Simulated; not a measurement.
# Sn8Mg15, r2SCAN: a self-consistent calculation at fixed positions

Program: an electronic-structure code (development build), plane waves with its own PAW datasets. The cell is a crystal's, with a point defect. It was generated, and needn't be a real material.

## Input

Lengths are in Å, energies in eV and positions fractional. Keys for the starting density, mixing and convergence are left out.

```yaml
crystal:
  lattice:
    - [-0.017328, 6.547808, 6.539918]
    - [6.602507, -0.039747, 6.562337]
    - [6.581735, 6.549456, -0.018975]
  atoms:
    - { symbol: Sn, position: [0.025615, 0.985926, 0.986429] }
    - { symbol: Sn, position: [0.989644, 0.512793, 0.99189] }
    - { symbol: Sn, position: [0.519068, 0.966044, 0.014048] }
    - { symbol: Sn, position: [0.486852, 0.956085, 0.558079] }
    - { symbol: Sn, position: [0.460467, 0.509073, 0.992487] }
    - { symbol: Sn, position: [0.511138, 0.491962, 0.490453] }
    - { symbol: Sn, position: [0.974059, 0.002242, 0.516289] }
    - { symbol: Sn, position: [0.991132, 0.531504, 0.475238] }
    - { symbol: Mg, position: [0.15344, 0.103474, 0.121345] }
    - { symbol: Mg, position: [0.158477, 0.612368, 0.135525] }
    - { symbol: Mg, position: [0.58472, 0.175158, 0.156848] }
    - { symbol: Mg, position: [0.629463, 0.122112, 0.617169] }
    - { symbol: Mg, position: [0.592657, 0.647738, 0.144226] }
    - { symbol: Mg, position: [0.621412, 0.628021, 0.621084] }
    - { symbol: Mg, position: [0.141333, 0.147245, 0.617751] }
    - { symbol: Mg, position: [0.099006, 0.659162, 0.628229] }
    - { symbol: Mg, position: [0.38359, 0.906149, 0.354924] }
    - { symbol: Mg, position: [0.865688, 0.401575, 0.389557] }
    - { symbol: Mg, position: [0.909569, 0.397313, 0.86187] }
    - { symbol: Mg, position: [0.893153, 0.895061, 0.340046] }
    - { symbol: Mg, position: [0.864172, 0.864326, 0.88913] }
    - { symbol: Mg, position: [0.381549, 0.351986, 0.912333] }
    - { symbol: Mg, position: [0.374073, 0.826418, 0.892929] }
kpoints:
  mp_grid: { grid: [3, 3, 3], shift: [0.5, 0.5, 0.0] }
magnetization:
  spin_polarized: false
scf:
  occupations: { method: cold, width: 0.0791 }
  lower_state_search: "off"
hamiltonian:
  pseudopotentials: { kind: paw }
  xc: r2scan
basis:
  ecutwfc: 500
```

## Result

- Free energy: -77203.5690 eV per cell, -3356.6769 eV per atom (its zero depends on the PAW datasets)
- Energy extrapolated to zero smearing: -77203.5677 eV per cell
- Valence electrons: 262
- k-points at the start of the run: 14
- Spin: not polarised

Electrons near each atom are the smooth valence density's integral over a sphere (radii in Å: Sn 1.40, Mg 1.40). The spheres may overlap, only waves up to 11 Å⁻¹ are summed, and the values aren't ionic charges.

| Atom | Electrons |
|---|---|
| Sn 1 | 12.53 |
| Sn 2 | 12.55 |
| Sn 3 | 12.64 |
| Sn 4 | 12.58 |
| Sn 5 | 12.77 |
| Sn 6 | 12.43 |
| Sn 7 | 12.54 |
| Sn 8 | 12.55 |
| Mg 9 | 8.89 |
| Mg 10 | 9.23 |
| Mg 11 | 8.83 |
| Mg 12 | 8.94 |
| Mg 13 | 9.07 |
| Mg 14 | 9.09 |
| Mg 15 | 8.88 |
| Mg 16 | 8.96 |
| Mg 17 | 8.95 |
| Mg 18 | 8.97 |
| Mg 19 | 8.94 |
| Mg 20 | 8.97 |
| Mg 21 | 9.02 |
| Mg 22 | 9.01 |
| Mg 23 | 9.26 |

Long-wave Fourier components of the smooth valence density, as its integral over the cell times exp(-iG·r), in electrons:

| h k l | d, Å | Re | Im |
|---|---|---|---|
| 0 1 0 | 7.626 | 4.13 | 18.6 |
| 0 0 1 | 7.594 | 8.13 | 4.07 |
| 1 0 0 | 7.591 | 2.14 | 0.33 |
| 1 1 1 | 7.565 | -2.02 | 6.56 |
| 0 1 1 | 6.601 | -3.17 | -0.62 |
| 1 0 1 | 6.568 | -6.67 | -15.9 |
| 1 1 0 | 6.561 | -2.68 | -8.39 |
| 1 -1 0 | 4.669 | -6.18 | -2.66 |
| 0 1 -1 | 4.656 | -6.26 | 1.47 |
| 1 2 1 | 4.654 | 5.60 | -5.07 |
| 1 0 -1 | 4.652 | -7.73 | -16.7 |
| 1 1 2 | 4.643 | 7.83 | 1.63 |
| 2 1 1 | 4.627 | 7.60 | -25.3 |
| 0 2 1 | 3.986 | -10.8 | 6.44 |

This state isn't known to be the ground state.
